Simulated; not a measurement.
# Na4O4Mg4Si, a composed functional: a self-consistent calculation at fixed positions

Program: an electronic-structure code (development build), plane waves with its own PAW datasets. The system is an isolated atom, molecule or cluster in a periodic box.

## Input

Lengths are in Å, energies in eV and positions fractional. Keys for the starting density, mixing and convergence are left out.

```yaml
crystal:
  lattice:
    - [15.982048, 0.0, 0.0]
    - [0.0, 16.268758, 0.0]
    - [0.0, 0.0, 15.385087]
  atoms:
    - { symbol: Na, position: [0.630675893, 0.456792885, 0.343619181] }
    - { symbol: O, position: [0.509126245, 0.588148054, 0.525785301] }
    - { symbol: Mg, position: [0.316895391, 0.466284071, 0.615116103] }
    - { symbol: O, position: [0.435837604, 0.449081548, 0.575813991] }
    - { symbol: O, position: [0.44579019, 0.49707563, 0.405683911] }
    - { symbol: Na, position: [0.555723012, 0.598047186, 0.670808671] }
    - { symbol: O, position: [0.586133249, 0.450993711, 0.493523518] }
    - { symbol: Mg, position: [0.550997975, 0.68868937, 0.472899339] }
    - { symbol: Mg, position: [0.62382587, 0.357594109, 0.55835567] }
    - { symbol: Na, position: [0.683104609, 0.543625006, 0.519110218] }
    - { symbol: Si, position: [0.485886217, 0.494719541, 0.499795637] }
    - { symbol: Na, position: [0.42455428, 0.31131063, 0.533078132] }
    - { symbol: Mg, position: [0.420181839, 0.400891526, 0.329191329] }
kpoints:
  mp_grid: { grid: [1, 1, 1], shift: [0.0, 0.0, 0.0] }
magnetization:
  spin_polarized: false
scf:
  occupations: { method: fermi_dirac }
  lower_state_search: "off"
hamiltonian:
  pseudopotentials: { kind: paw }
  xc: { exchange: pbe, correlation: pbe }
basis:
  ecutwfc: 420
```

## Result

- Free energy: -16546.4150 eV per cell, -1272.8012 eV per atom (its zero depends on the PAW datasets)
- Energy extrapolated to zero smearing: -16546.3401 eV per cell
- Valence electrons: 104
- k-points at the start of the run: 1
- Spin: not polarised

Electrons near each atom are the smooth valence density's integral over a sphere (radii in Å: Na 1.40, O 0.95, Mg 1.40, Si 1.40). The spheres may overlap, only waves up to 11 Å⁻¹ are summed, and the values aren't ionic charges.

| Atom | Electrons |
|---|---|
| Na 1 | 8.16 |
| O 2 | 5.84 |
| Mg 3 | 8.90 |
| O 4 | 5.83 |
| O 5 | 5.82 |
| Na 6 | 8.17 |
| O 7 | 5.78 |
| Mg 8 | 8.97 |
| Mg 9 | 9.07 |
| Na 10 | 8.30 |
| Si 11 | 7.23 |
| Na 12 | 8.20 |
| Mg 13 | 8.92 |

Long-wave Fourier components of the smooth valence density, as its integral over the cell times exp(-iG·r), in electrons:

| h k l | d, Å | Re | Im |
|---|---|---|---|
| 0 1 0 | 16.269 | -81.1 | -10.4 |
| 1 0 0 | 15.982 | -80.6 | 8.27 |
| 0 0 1 | 15.385 | -83.3 | 3.09 |
| 1 1 0 | 11.401 | 53.4 | 0.25 |
| 1 -1 0 | 11.401 | 69.2 | -12.1 |
| 0 1 1 | 11.178 | 59.7 | 5.55 |
| 0 1 -1 | 11.178 | 67.6 | 9.12 |
| 1 0 1 | 11.084 | 66.9 | -8.99 |
| 1 0 -1 | 11.084 | 62.3 | -8.61 |
| 1 1 1 | 9.160 | -41.3 | 0.91 |
| 1 1 -1 | 9.160 | -43.1 | 3.46 |
| 1 -1 1 | 9.160 | -61.5 | 10.7 |
| 1 -1 -1 | 9.160 | -46.4 | 10.8 |
| 0 2 0 | 8.134 | 35.0 | 15.6 |

This state isn't known to be the ground state.
